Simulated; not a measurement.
# MnO6MoBa2, a composed functional: a self-consistent calculation at fixed positions

Program: an electronic-structure code (development build), plane waves with its own PAW datasets. The cell is disordered. It was generated, and needn't be a real material.

## Input

Lengths are in Å, energies in eV and positions fractional. Keys for the starting density, mixing and convergence are left out.

```yaml
crystal:
  lattice:
    - [5.499368, 0.571889, -0.070139]
    - [-0.519025, 5.076184, 0.179396]
    - [0.200392, -0.734108, 4.856459]
  atoms:
    - { symbol: Mn, position: [0.429565, 0.678354, 0.878243] }
    - { symbol: O, position: [0.791627, 0.787535, 0.837736] }
    - { symbol: O, position: [0.574533, 0.388659, 0.094305] }
    - { symbol: O, position: [0.515045, 0.553869, 0.478332] }
    - { symbol: O, position: [0.912913, 0.094343, 0.95898] }
    - { symbol: O, position: [0.62202, 0.694937, 0.231602] }
    - { symbol: O, position: [0.282408, 0.026242, 0.681583] }
    - { symbol: Mo, position: [0.257596, 0.098672, 0.155251] }
    - { symbol: Ba, position: [0.079333, 0.624931, 0.425067] }
    - { symbol: Ba, position: [0.698908, 0.127381, 0.517313] }
kpoints:
  mp_grid: { grid: [3, 4, 4], shift: [0.0, 0.5, 0.0] }
magnetization:
  spin_polarized: false
scf:
  occupations: { method: fermi_dirac }
  lower_state_search: "off"
hamiltonian:
  pseudopotentials: { kind: paw }
  xc:
    exchange: { pbe: { weight: 1.0, kappa: 1.088, mu: 0.1573 } }
    correlation: { pbe: { weight: 1.0, beta: 0.0548 } }
basis:
  ecutwfc: 420
```

## Result

- Free energy: -23961.0371 eV per cell, -2396.1037 eV per atom (its zero depends on the PAW datasets)
- Energy extrapolated to zero smearing: -23960.8928 eV per cell
- Valence electrons: 85
- k-points at the start of the run: 24
- Spin: not polarised

Electrons near each atom are the smooth valence density's integral over a sphere (radii in Å: Mn 1.40, O 0.95, Mo 1.40, Ba 1.40). The spheres may overlap, only waves up to 11 Å⁻¹ are summed, and the values aren't ionic charges.

| Atom | Electrons |
|---|---|
| Mn 1 | 14.71 |
| O 2 | 5.50 |
| O 3 | 5.53 |
| O 4 | 5.65 |
| O 5 | 5.47 |
| O 6 | 5.58 |
| O 7 | 5.54 |
| Mo 8 | 12.49 |
| Ba 9 | 7.57 |
| Ba 10 | 7.59 |

Long-wave Fourier components of the smooth valence density, as its integral over the cell times exp(-iG·r), in electrons:

| h k l | d, Å | Re | Im |
|---|---|---|---|
| 1 0 0 | 5.529 | -17.8 | -4.26 |
| 0 1 0 | 5.070 | 3.54 | 9.81 |
| 0 0 1 | 4.881 | 8.84 | -0.34 |
| 0 1 -1 | 3.744 | 13.5 | -1.62 |
| 1 1 0 | 3.742 | 10.2 | -13.5 |
| 1 -1 0 | 3.732 | 13.8 | 2.68 |
| 1 0 1 | 3.683 | -5.41 | -3.69 |
| 1 0 -1 | 3.636 | -2.61 | -1.24 |
| 0 1 1 | 3.326 | -5.23 | 4.23 |
| 1 -1 1 | 3.111 | 0.16 | 1.20 |
| 1 1 -1 | 3.089 | 5.51 | -15.2 |
| 1 1 1 | 2.863 | 3.84 | -3.62 |
| 1 -1 -1 | 2.837 | 18.8 | 7.89 |
| 2 0 0 | 2.764 | -0.62 | 3.45 |

This state isn't known to be the ground state.
